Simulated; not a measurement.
# Os2Cr6, r2SCAN: a self-consistent calculation at fixed positions

Program: an electronic-structure code (development build), plane waves with its own PAW datasets. The cell is a slab in vacuum. It was generated, and needn't be a real material.

## Input

Lengths are in Å, energies in eV and positions fractional. Keys for the starting density, mixing and convergence are left out.

```yaml
crystal:
  lattice:
    - [4.725543, 0.0, 0.0]
    - [-0.000251, -4.725071, 0.0]
    - [0.0, 0.0, 17.21031]
  atoms:
    - { symbol: Os, position: [0.993628, 0.011884, 0.235343], spin: 2.0 }
    - { symbol: Os, position: [0.513322, 0.525158, 0.110946], spin: 2.0 }
    - { symbol: Cr, position: [0.468081, 0.991414, 0.023593], spin: 3.0 }
    - { symbol: Cr, position: [0.062934, 0.761795, 0.110601], spin: 3.0 }
    - { symbol: Cr, position: [0.517224, 0.01568, 0.162917], spin: 3.0 }
    - { symbol: Cr, position: [0.987237, 0.19852, 0.099795], spin: 3.0 }
    - { symbol: Cr, position: [0.756596, 0.504009, 0.240575], spin: 3.0 }
    - { symbol: Cr, position: [0.233818, 0.511382, 0.243749], spin: 3.0 }
kpoints:
  mp_grid: { grid: [4, 4, 1], shift: [0.0, 0.0, 0.0] }
magnetization:
  spin_polarized: true
scf:
  occupations: { method: fermi_dirac }
hamiltonian:
  pseudopotentials: { kind: paw }
  xc: r2scan
basis:
  ecutwfc: 500
```

## Result

- Free energy: -43081.6429 eV per cell, -5385.2054 eV per atom (its zero depends on the PAW datasets)
- Energy extrapolated to zero smearing: -43081.4901 eV per cell
- Valence electrons: 116
- k-points at the start of the run: 10
- Spin: collinear
- Total spin moment of the cell: about -1.1 μB

Electrons near each atom are the smooth valence density's integral over a sphere (radii in Å: Os 1.40, Cr 1.40). The spheres may overlap, only waves up to 11 Å⁻¹ are summed, and the values aren't ionic charges. The spin moments are the program's own, from other spheres that don't overlap.

| Atom | Electrons | Spin moment, μB |
|---|---|---|
| Os 1 | 14.97 | -0.31 |
| Os 2 | 15.05 | 0.08 |
| Cr 3 | 13.07 | -3.42 |
| Cr 4 | 13.93 | -1.87 |
| Cr 5 | 13.66 | 2.34 |
| Cr 6 | 13.66 | 2.38 |
| Cr 7 | 13.56 | -2.70 |
| Cr 8 | 13.49 | 2.72 |

Long-wave Fourier components of the smooth valence density, as its integral over the cell times exp(-iG·r), in electrons:

| h k l | d, Å | Re | Im |
|---|---|---|---|
| 0 0 1 | 17.210 | 57.4 | -84.0 |
| 0 0 2 | 8.605 | -25.2 | -61.2 |
| 0 0 3 | 5.737 | -25.3 | -3.19 |
| 1 0 0 | 4.726 | 1.18 | -3.03 |
| 0 1 0 | 4.725 | 4.59 | 2.25 |
| 1 0 1 | 4.557 | -8.16 | -11.3 |
| 1 0 -1 | 4.557 | -7.36 | 4.83 |
| 0 1 1 | 4.556 | 13.0 | 5.73 |
| 0 1 -1 | 4.556 | 9.94 | -2.73 |
| 0 0 4 | 4.303 | 5.11 | -3.10 |
| 1 0 2 | 4.142 | -16.7 | -1.79 |
| 1 0 -2 | 4.142 | -13.6 | -5.13 |
| 0 1 2 | 4.142 | 17.1 | -5.97 |
| 0 1 -2 | 4.142 | 13.3 | 5.84 |

This state isn't known to be the ground state.
